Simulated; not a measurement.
# Al2N6Ti8, a composed functional: a self-consistent calculation at fixed positions

Program: an electronic-structure code (development build), plane waves with its own PAW datasets. The cell matches entry 1526338 of the Crystallography Open Database, at 0.991 times its volume per atom.

## Input

Lengths are in Å, energies in eV and positions fractional. Keys for the starting density, mixing and convergence are left out.

```yaml
crystal:
  lattice:
    - [2.98158752, 0.0, 0.0]
    - [-1.49079376, 2.58212856, 0.0]
    - [0.0, 0.0, 23.32237437]
  atoms:
    - { symbol: Al, position: [0.3333, 0.6667, 0.25] }
    - { symbol: Al, position: [0.6666, 0.3333, 0.75] }
    - { symbol: "N", position: [0.0, 0.0, 0.0] }
    - { symbol: "N", position: [0.0, 0.0, 0.5] }
    - { symbol: Ti, position: [0.0, 0.0, 0.1547] }
    - { symbol: Ti, position: [0.0, 0.0, 0.6547] }
    - { symbol: Ti, position: [0.0, 0.0, 0.3453] }
    - { symbol: Ti, position: [0.0, 0.0, 0.8453] }
    - { symbol: Ti, position: [0.3333, 0.6667, 0.0542] }
    - { symbol: Ti, position: [0.6666, 0.3333, 0.5542] }
    - { symbol: Ti, position: [0.3333, 0.6667, 0.4458] }
    - { symbol: Ti, position: [0.6667, 0.3334, 0.9458] }
    - { symbol: "N", position: [0.6667, 0.3333, 0.10496] }
    - { symbol: "N", position: [0.3334, 0.6667, 0.60496] }
    - { symbol: "N", position: [0.6667, 0.3333, 0.39504] }
    - { symbol: "N", position: [0.3333, 0.6666, 0.89504] }
kpoints:
  mp_grid: { grid: [7, 7, 1], shift: [0.0, 0.0, 0.0] }
magnetization:
  spin_polarized: false
scf:
  occupations: { method: methfessel_paxton, width: 0.2902 }
  lower_state_search: "off"
hamiltonian:
  pseudopotentials: { kind: paw }
  xc: { exchange: r2scan, correlation: pbe }
basis:
  ecutwfc: 500
```

## Result

- Free energy: -23450.8320 eV per cell, -1465.6770 eV per atom (its zero depends on the PAW datasets)
- Energy extrapolated to zero smearing: -23450.8395 eV per cell
- Valence electrons: 132
- k-points at the start of the run: 25
- Spin: not polarised

Electrons near each atom are the smooth valence density's integral over a sphere (radii in Å: Al 1.40, N 1.02, Ti 1.40). The spheres may overlap, only waves up to 11 Å⁻¹ are summed, and the values aren't ionic charges.

| Atom | Electrons |
|---|---|
| Al 1 | 2.19 |
| Al 2 | 2.19 |
| N 3 | 5.08 |
| N 4 | 5.08 |
| Ti 5 | 11.36 |
| Ti 6 | 11.36 |
| Ti 7 | 11.36 |
| Ti 8 | 11.36 |
| Ti 9 | 11.63 |
| Ti 10 | 11.63 |
| Ti 11 | 11.63 |
| Ti 12 | 11.63 |
| N 13 | 5.15 |
| N 14 | 5.15 |
| N 15 | 5.15 |
| N 16 | 5.15 |

Long-wave Fourier components of the smooth valence density, as its integral over the cell times exp(-iG·r), in electrons:

| h k l | d, Å | Re | Im |
|---|---|---|---|
| 0 0 2 | 11.661 | 28.1 | 0.00 |
| 0 0 4 | 5.831 | -24.5 | 0.00 |
| 0 0 6 | 3.887 | 10.4 | 0.00 |
| 0 0 8 | 2.915 | -9.19 | 0.00 |
| 1 0 0 | 2.582 | 12.5 | 0.00 |
| 1 -1 0 | 2.582 | 12.5 | 0.00 |
| 0 1 0 | 2.582 | 12.5 | 0.00 |
| 1 0 1 | 2.566 | -1.41 | 0.00 |
| 1 0 -1 | 2.566 | 1.42 | 0.00 |
| 1 -1 1 | 2.566 | 1.42 | 0.00 |
| 1 -1 -1 | 2.566 | -1.42 | 0.00 |
| 0 1 1 | 2.566 | 1.41 | 0.00 |
| 0 1 -1 | 2.566 | -1.42 | 0.00 |
| 1 0 2 | 2.521 | -14.1 | 0.00 |

This state isn't known to be the ground state.
